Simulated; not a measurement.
# Cu2Cl2O2, a composed functional: a self-consistent calculation at fixed positions

Program: an electronic-structure code (development build), plane waves with its own PAW datasets. The cell is a known structure type with other elements put in, at an estimated volume. It was generated, and needn't be a real material.

## Input

Lengths are in Å, energies in eV and positions fractional. Keys for the starting density, mixing and convergence are left out.

```yaml
crystal:
  lattice:
    - [3.816762, 0.0, 0.0]
    - [0.0, 3.332094, 0.0]
    - [0.0, 0.0, 7.986928]
  atoms:
    - { symbol: Cu, position: [0.0, 0.5, 0.1148], spin: 1.0 }
    - { symbol: Cu, position: [0.5, 0.0, 0.8852], spin: 1.0 }
    - { symbol: Cl, position: [0.0, 0.0, 0.3279] }
    - { symbol: Cl, position: [0.5, 0.5, 0.6721] }
    - { symbol: O, position: [0.0, 0.0, 0.9542] }
    - { symbol: O, position: [0.5, 0.5, 0.0458] }
kpoints:
  mp_grid: { grid: [5, 5, 3], shift: [0, 0, 0] }
magnetization:
  spin_polarized: true
scf:
  occupations: { method: gaussian, width: 0.1929 }
hamiltonian:
  pseudopotentials: { kind: paw }
  xc: { exchange: pbe, correlation: pbe, exx: { coeff: 0.279 } }
basis:
  ecutwfc: 420
```

## Result

- Free energy: -16539.9096 eV per cell, -2756.6516 eV per atom (its zero depends on the PAW datasets)
- Energy extrapolated to zero smearing: -16539.9096 eV per cell
- Valence electrons: 64
- k-points at the start of the run: 18
- Spin: collinear
- Total spin moment of the cell: about 4.0 μB

Electrons near each atom are the smooth valence density's integral over a sphere (radii in Å: Cu 1.40, Cl 1.28, O 0.95). The spheres may overlap, only waves up to 11 Å⁻¹ are summed, and the values aren't ionic charges. The spin moments are the program's own, from other spheres that don't overlap.

| Atom | Electrons | Spin moment, μB |
|---|---|---|
| Cu 1 | 18.66 | 1.00 |
| Cu 2 | 18.66 | 1.00 |
| Cl 3 | 6.16 | 0.30 |
| Cl 4 | 6.16 | 0.30 |
| O 5 | 5.61 | 0.67 |
| O 6 | 5.61 | 0.67 |

Long-wave Fourier components of the smooth valence density, as its integral over the cell times exp(-iG·r), in electrons:

| h k l | d, Å | Re | Im |
|---|---|---|---|
| 0 0 1 | 7.987 | 32.1 | 0.00 |
| 0 0 2 | 3.994 | 7.24 | 0.00 |
| 1 0 1 | 3.444 | 0.00 | -24.5 |
| 1 0 -1 | 3.444 | 0.00 | 24.5 |
| 0 1 1 | 3.075 | 0.00 | 15.2 |
| 0 1 -1 | 3.075 | 0.00 | -15.2 |
| 1 0 2 | 2.759 | 0.00 | -17.9 |
| 1 0 -2 | 2.759 | 0.00 | 17.9 |
| 0 0 3 | 2.662 | -4.08 | 0.00 |
| 0 1 2 | 2.558 | 0.00 | 35.0 |
| 0 1 -2 | 2.558 | 0.00 | -35.0 |
| 1 1 0 | 2.510 | -13.4 | 0.00 |
| 1 -1 0 | 2.510 | -13.4 | 0.00 |
| 1 1 1 | 2.395 | -14.2 | 0.00 |

This state isn't known to be the ground state.
